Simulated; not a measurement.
# Sr4Sn8Ag8, PBE: a self-consistent calculation at fixed positions

Program: an electronic-structure code (development build), plane waves with its own PAW datasets. The cell is strained, with displaced atoms. It was generated, and needn't be a real material.

## Input

Lengths are in Å, energies in eV and positions fractional. Keys for the starting density, mixing and convergence are left out.

```yaml
crystal:
  lattice:
    - [-2.146147, 2.242595, 5.749759]
    - [9.244022, -0.057147, 0.285289]
    - [-0.057147, 9.492435, -0.230595]
  atoms:
    - { symbol: Sr, position: [0.01418, 0.966748, 0.021742] }
    - { symbol: Sr, position: [0.038035, 0.47581, 0.001222] }
    - { symbol: Sr, position: [0.953863, 0.976528, 0.514658] }
    - { symbol: Sr, position: [0.046751, 0.512138, 0.488572] }
    - { symbol: Sn, position: [0.75188, 0.150952, 0.311904] }
    - { symbol: Sn, position: [0.73907, 0.691822, 0.307401] }
    - { symbol: Sn, position: [0.720604, 0.142201, 0.808657] }
    - { symbol: Sn, position: [0.810153, 0.699579, 0.80611] }
    - { symbol: Sn, position: [0.27784, 0.354694, 0.163116] }
    - { symbol: Sn, position: [0.271747, 0.81452, 0.167104] }
    - { symbol: Sn, position: [0.237454, 0.373772, 0.699747] }
    - { symbol: Sn, position: [0.24936, 0.790419, 0.711244] }
    - { symbol: Ag, position: [0.507017, 0.15362, 0.608234] }
    - { symbol: Ag, position: [0.481441, 0.628742, 0.615069] }
    - { symbol: Ag, position: [0.54438, 0.123348, 0.105233] }
    - { symbol: Ag, position: [0.500079, 0.646091, 0.14675] }
    - { symbol: Ag, position: [0.51777, 0.352737, 0.888942] }
    - { symbol: Ag, position: [0.531427, 0.882793, 0.90019] }
    - { symbol: Ag, position: [0.524618, 0.376011, 0.372639] }
    - { symbol: Ag, position: [0.527186, 0.862499, 0.386288] }
kpoints:
  mp_grid: { grid: [3, 2, 2], shift: [0.5, 0.0, 0.0] }
magnetization:
  spin_polarized: false
scf:
  occupations: { method: fermi_dirac }
  lower_state_search: "off"
hamiltonian:
  pseudopotentials: { kind: paw }
  xc: pbe
basis:
  ecutwfc: 420
```

## Result

- Free energy: -123095.9824 eV per cell, -6154.7991 eV per atom (its zero depends on the PAW datasets)
- Energy extrapolated to zero smearing: -123095.8731 eV per cell
- Valence electrons: 304
- k-points at the start of the run: 8
- Spin: not polarised

Electrons near each atom are the smooth valence density's integral over a sphere (radii in Å: Sr 1.40, Sn 1.40, Ag 1.40). The spheres may overlap, only waves up to 11 Å⁻¹ are summed, and the values aren't ionic charges.

| Atom | Electrons |
|---|---|
| Sr 1 | 8.04 |
| Sr 2 | 8.08 |
| Sr 3 | 8.01 |
| Sr 4 | 8.02 |
| Sn 5 | 12.35 |
| Sn 6 | 12.55 |
| Sn 7 | 12.49 |
| Sn 8 | 12.34 |
| Sn 9 | 12.37 |
| Sn 10 | 12.49 |
| Sn 11 | 12.41 |
| Sn 12 | 12.47 |
| Ag 13 | 18.04 |
| Ag 14 | 18.37 |
| Ag 15 | 18.13 |
| Ag 16 | 18.37 |
| Ag 17 | 18.13 |
| Ag 18 | 18.37 |
| Ag 19 | 18.02 |
| Ag 20 | 18.30 |

Long-wave Fourier components of the smooth valence density, as its integral over the cell times exp(-iG·r), in electrons:

| h k l | d, Å | Re | Im |
|---|---|---|---|
| 0 0 1 | 8.944 | 5.53 | -3.15 |
| 0 1 0 | 8.774 | -0.70 | 9.83 |
| 0 1 1 | 6.582 | 11.9 | -3.08 |
| 0 1 -1 | 5.987 | 3.72 | -2.51 |
| 1 0 1 | 5.895 | 7.06 | 6.11 |
| 1 0 0 | 5.865 | -105 | 10.8 |
| 1 -1 0 | 5.795 | -8.48 | 18.7 |
| 1 -1 1 | 5.600 | -0.31 | -10.4 |
| 0 0 2 | 4.472 | -19.8 | -3.16 |
| 1 1 1 | 4.401 | -19.8 | -2.01 |
| 0 2 0 | 4.387 | -31.4 | 6.26 |
| 1 -1 -1 | 4.358 | -14.3 | 1.67 |
| 1 0 2 | 4.324 | -52.1 | -1.49 |
| 1 1 0 | 4.290 | 2.66 | 30.0 |

This state isn't known to be the ground state.
